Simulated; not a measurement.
# Sn2O4, HSE06: a self-consistent calculation at fixed positions

Program: an electronic-structure code (development build), plane waves with its own PAW datasets. The cell is strained, with displaced atoms. It was generated, and needn't be a real material.

## Input

Lengths are in Å, energies in eV and positions fractional. Keys for the starting density, mixing and convergence are left out.

```yaml
crystal:
  lattice:
    - [4.779709, 0.044493, 0.043127]
    - [0.044493, 4.804314, 0.003801]
    - [0.029146, 0.002569, 3.269521]
  atoms:
    - { symbol: Sn, position: [0.018516, 0.969977, 0.974806] }
    - { symbol: Sn, position: [0.46451, 0.553977, 0.521686] }
    - { symbol: O, position: [0.301984, 0.331781, 0.98126] }
    - { symbol: O, position: [0.208446, 0.82845, 0.477851] }
    - { symbol: O, position: [0.681931, 0.696627, 0.999963] }
    - { symbol: O, position: [0.837225, 0.227118, 0.501819] }
kpoints:
  mp_grid: { grid: [2, 2, 4], shift: [0, 0, 0] }
magnetization:
  spin_polarized: false
scf:
  occupations: { method: fermi_dirac, width: 0.0223 }
hamiltonian:
  pseudopotentials: { kind: paw }
  xc: hse06
basis:
  ecutwfc: 420
```

## Result

The hybrid ran on the mesh above. Its free energy and density were then corrected to a 4×4×6 mesh, by adding the change that a PBE run showed between the two meshes.

- Free energy: -14323.1375 eV per cell, -2387.1896 eV per atom (its zero depends on the PAW datasets)
- Valence electrons: 52
- k-points at the start of the run: 12
- Spin: not polarised

Electrons near each atom are the smooth valence density's integral over a sphere (radii in Å: Sn 1.40, O 0.95). The spheres may overlap, only waves up to 11 Å⁻¹ are summed, and the values aren't ionic charges.

| Atom | Electrons |
|---|---|
| Sn 1 | 12.48 |
| Sn 2 | 12.95 |
| O 3 | 5.74 |
| O 4 | 6.00 |
| O 5 | 5.79 |
| O 6 | 5.63 |

Long-wave Fourier components of the smooth valence density, as its integral over the cell times exp(-iG·r), in electrons:

| h k l | d, Å | Re | Im |
|---|---|---|---|
| 0 1 0 | 4.804 | -0.74 | 5.12 |
| 1 0 0 | 4.779 | 0.42 | -4.29 |
| 1 1 0 | 3.420 | 20.0 | -3.12 |
| 1 -1 0 | 3.357 | 17.9 | 3.25 |
| 0 0 1 | 3.269 | -0.02 | 2.47 |
| 1 0 1 | 2.721 | 8.19 | 1.06 |
| 0 1 1 | 2.704 | 8.39 | -0.61 |
| 0 1 -1 | 2.701 | 7.46 | 0.04 |
| 1 0 -1 | 2.676 | 7.64 | 1.27 |
| 0 2 0 | 2.402 | 0.72 | 1.27 |
| 2 0 0 | 2.389 | 1.96 | 2.16 |
| 1 1 1 | 2.380 | -12.8 | 4.87 |
| 1 -1 1 | 2.356 | 13.0 | -1.62 |
| 1 1 -1 | 2.347 | -11.8 | 2.55 |

This state isn't known to be the ground state.
